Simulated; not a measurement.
# NiErSb, PBE: a self-consistent calculation at fixed positions

Program: an electronic-structure code (development build), plane waves with its own PAW datasets. The cell is a known structure type with other elements put in, at an estimated volume. It was generated, and needn't be a real material.

## Input

Lengths are in Å, energies in eV and positions fractional. Keys for the starting density, mixing and convergence are left out.

```yaml
crystal:
  lattice:
    - [0.0, 3.12610901, 3.12610901]
    - [3.12610901, 0.0, 3.12610901]
    - [3.12610901, 3.12610901, 0.0]
  atoms:
    - { symbol: Ni, position: [0.0, 0.0, 0.0], spin: 2.0 }
    - { symbol: Er, position: [0.25, 0.25, 0.25], spin: -3.0 }
    - { symbol: Sb, position: [0.75, 0.75, 0.75] }
kpoints:
  mp_grid: { grid: [5, 5, 5], shift: [0.0, 0.0, 0.0] }
magnetization:
  spin_polarized: true
scf:
  occupations: { method: methfessel_paxton, width: 0.023 }
hamiltonian:
  pseudopotentials: { kind: paw }
  xc: pbe
basis:
  ecutwfc: 420
```

## Result

- Free energy: -24413.7260 eV per cell, -8137.9087 eV per atom (its zero depends on the PAW datasets)
- Energy extrapolated to zero smearing: -24413.7261 eV per cell
- Valence electrons: 55
- k-points at the start of the run: 63 (the crystal's symmetry wasn't imposed)
- Spin: collinear
- Total spin moment of the cell: about -2.9 μB

Electrons near each atom are the smooth valence density's integral over a sphere (radii in Å: Ni 1.38, Er 1.40, Sb 1.40). The spheres may overlap, only waves up to 11 Å⁻¹ are summed, and the values aren't ionic charges. The spin moments are the program's own, from other spheres that don't overlap.

| Atom | Electrons | Spin moment, μB |
|---|---|---|
| Ni 1 | 17.82 | -0.14 |
| Er 2 | 20.03 | -2.73 |
| Sb 3 | 13.25 | -0.02 |

Long-wave Fourier components of the smooth valence density, as its integral over the cell times exp(-iG·r), in electrons:

| h k l | d, Å | Re | Im |
|---|---|---|---|
| 0 0 1 | 3.610 | 14.8 | -5.88 |
| 0 1 0 | 3.610 | 14.8 | -5.88 |
| 1 0 0 | 3.610 | 14.8 | -5.88 |
| 1 1 1 | 3.610 | 14.8 | 5.88 |
| 0 1 1 | 3.126 | -10.1 | 0.00 |
| 1 0 1 | 3.126 | -10.1 | 0.00 |
| 1 1 0 | 3.126 | -10.1 | 0.00 |
| 0 1 -1 | 2.211 | 29.1 | 0.00 |
| 1 0 -1 | 2.211 | 29.1 | 0.00 |
| 1 1 2 | 2.211 | 29.1 | 0.00 |
| 1 2 1 | 2.211 | 29.1 | 0.00 |
| 1 -1 0 | 2.211 | 29.1 | 0.00 |
| 2 1 1 | 2.211 | 29.1 | 0.00 |
| 0 1 2 | 1.885 | 9.87 | 4.05 |

This state isn't known to be the ground state. An open f shell has many self-consistent states, and a run often ends in a higher one.
